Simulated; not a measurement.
# S2CrCu, a composed functional: a self-consistent calculation at fixed positions

Program: an electronic-structure code (development build), plane waves with its own PAW datasets. The cell matches entry 1537383 of the Crystallography Open Database, at 1.038 times its volume per atom.

## Input

Lengths are in Å, energies in eV and positions fractional. Keys for the starting density, mixing and convergence are left out.

```yaml
crystal:
  lattice:
    - [1.76788601, 1.02068585, 6.36884481]
    - [-1.76788601, 1.02068585, 6.36884481]
    - [0.0, -2.04138183, 6.36884481]
  atoms:
    - { symbol: S, position: [0.26, 0.26, 0.26] }
    - { symbol: Cr, position: [0.86, 0.86, 0.86], spin: 3.0 }
    - { symbol: S, position: [0.13, 0.13, 0.13] }
    - { symbol: Cu, position: [0.0, 0.0, 0.0], spin: 1.0 }
kpoints:
  mp_grid: { grid: [6, 6, 6], shift: [0, 0, 0] }
magnetization:
  spin_polarized: true
scf:
  occupations: { method: methfessel_paxton, width: 0.0262 }
hamiltonian:
  pseudopotentials: { kind: paw }
  xc:
    exchange: hjs_pbesol
    correlation: pbesol
    exx: { coeff: 0.348, omega: 0.186 }
basis:
  ecutwfc: 420
```

## Result

- Free energy: -11748.4468 eV per cell, -2937.1117 eV per atom (its zero depends on the PAW datasets)
- Energy extrapolated to zero smearing: -11748.4468 eV per cell
- Valence electrons: 45
- k-points at the start of the run: 32
- Spin: collinear
- Total spin moment of the cell: about 3.0 μB

Electrons near each atom are the smooth valence density's integral over a sphere (radii in Å: S 1.32, Cr 1.40, Cu 1.40). The spheres may overlap, only waves up to 11 Å⁻¹ are summed, and the values aren't ionic charges. The spin moments are the program's own, from other spheres that don't overlap.

| Atom | Electrons | Spin moment, μB |
|---|---|---|
| S 1 | 5.61 | -0.09 |
| Cr 2 | 13.55 | 2.93 |
| S 3 | 5.50 | -0.18 |
| Cu 4 | 18.42 | 0.00 |

Long-wave Fourier components of the smooth valence density, as its integral over the cell times exp(-iG·r), in electrons:

| h k l | d, Å | Re | Im |
|---|---|---|---|
| 1 1 1 | 6.369 | 3.85 | 7.72 |
| 2 2 2 | 3.184 | 18.1 | -4.25 |
| 0 0 1 | 3.023 | 22.3 | 2.63 |
| 0 1 0 | 3.023 | 22.3 | 2.63 |
| 1 0 0 | 3.023 | 22.3 | 2.63 |
| 1 1 0 | 2.916 | 10.1 | 6.86 |
| 0 1 1 | 2.916 | 10.1 | 6.86 |
| 1 0 1 | 2.916 | 10.1 | 6.86 |
| 1 2 1 | 2.578 | 5.76 | -3.30 |
| 1 1 2 | 2.578 | 5.76 | -3.30 |
| 2 1 1 | 2.578 | 5.76 | -3.30 |
| 2 2 1 | 2.389 | 9.21 | -7.71 |
| 1 2 2 | 2.389 | 9.21 | -7.71 |
| 2 1 2 | 2.389 | 9.21 | -7.71 |

This state isn't known to be the ground state.
